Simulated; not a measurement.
# Cl6HfTe4, PBE: a self-consistent calculation at fixed positions

Program: an electronic-structure code (development build), plane waves with its own PAW datasets. The cell is strained, with displaced atoms. It was generated, and needn't be a real material.

## Input

Lengths are in Å, energies in eV and positions fractional. Keys for the starting density, mixing and convergence are left out.

```yaml
crystal:
  lattice:
    - [6.750696, -0.035016, 0.049641]
    - [0.588919, 6.728477, -0.036438]
    - [1.981329, 1.935525, 7.332256]
  atoms:
    - { symbol: Cl, position: [0.138252, 0.663186, 0.058704] }
    - { symbol: Cl, position: [0.858808, 0.377473, 0.937847] }
    - { symbol: Hf, position: [0.023655, 0.014236, 0.001379] }
    - { symbol: Cl, position: [0.21937, 0.031448, 0.697559] }
    - { symbol: Cl, position: [0.768722, 0.951921, 0.323814] }
    - { symbol: Cl, position: [0.295103, 0.151474, 0.043716] }
    - { symbol: Cl, position: [0.734472, 0.874568, 0.925346] }
    - { symbol: Te, position: [0.472724, 0.354834, 0.284347] }
    - { symbol: Te, position: [0.522028, 0.621308, 0.749252] }
    - { symbol: Te, position: [0.270298, 0.664638, 0.443473] }
    - { symbol: Te, position: [0.724847, 0.367373, 0.58156] }
kpoints:
  mp_grid: { grid: [3, 3, 3], shift: [0.5, 0.5, 0.0] }
magnetization:
  spin_polarized: false
scf:
  occupations: { method: fermi_dirac }
  lower_state_search: "off"
hamiltonian:
  pseudopotentials: { kind: paw }
  xc: pbe
basis:
  ecutwfc: 420
```

## Result

- Free energy: -50126.1882 eV per cell, -4556.9262 eV per atom (its zero depends on the PAW datasets)
- Energy extrapolated to zero smearing: -50126.1207 eV per cell
- Valence electrons: 132
- k-points at the start of the run: 14
- Spin: not polarised

Electrons near each atom are the smooth valence density's integral over a sphere (radii in Å: Cl 1.28, Hf 1.40, Te 1.40). The spheres may overlap, only waves up to 11 Å⁻¹ are summed, and the values aren't ionic charges.

| Atom | Electrons |
|---|---|
| Cl 1 | 6.25 |
| Cl 2 | 6.19 |
| Hf 3 | 24.05 |
| Cl 4 | 6.26 |
| Cl 5 | 6.19 |
| Cl 6 | 6.33 |
| Cl 7 | 6.23 |
| Te 8 | 13.84 |
| Te 9 | 13.94 |
| Te 10 | 13.87 |
| Te 11 | 13.97 |

Long-wave Fourier components of the smooth valence density, as its integral over the cell times exp(-iG·r), in electrons:

| h k l | d, Å | Re | Im |
|---|---|---|---|
| 0 0 1 | 7.329 | 13.2 | 3.74 |
| 1 0 0 | 6.521 | -1.02 | -3.52 |
| 0 1 0 | 6.516 | 0.31 | -0.79 |
| 0 1 1 | 5.621 | 26.6 | -5.28 |
| 1 0 1 | 5.605 | 20.8 | -3.07 |
| 1 1 1 | 4.759 | 30.6 | -2.71 |
| 1 1 0 | 4.644 | 47.7 | -4.29 |
| 1 -1 0 | 4.575 | 23.2 | -5.87 |
| 1 0 -1 | 4.367 | 40.7 | -2.33 |
| 0 1 -1 | 4.356 | 38.6 | 0.62 |
| 1 -1 -1 | 3.887 | 29.7 | -1.38 |
| 1 -1 1 | 3.875 | 25.8 | 0.44 |
| 0 0 2 | 3.665 | 19.2 | 4.15 |
| 0 1 2 | 3.604 | 8.66 | 1.64 |

This state isn't known to be the ground state.
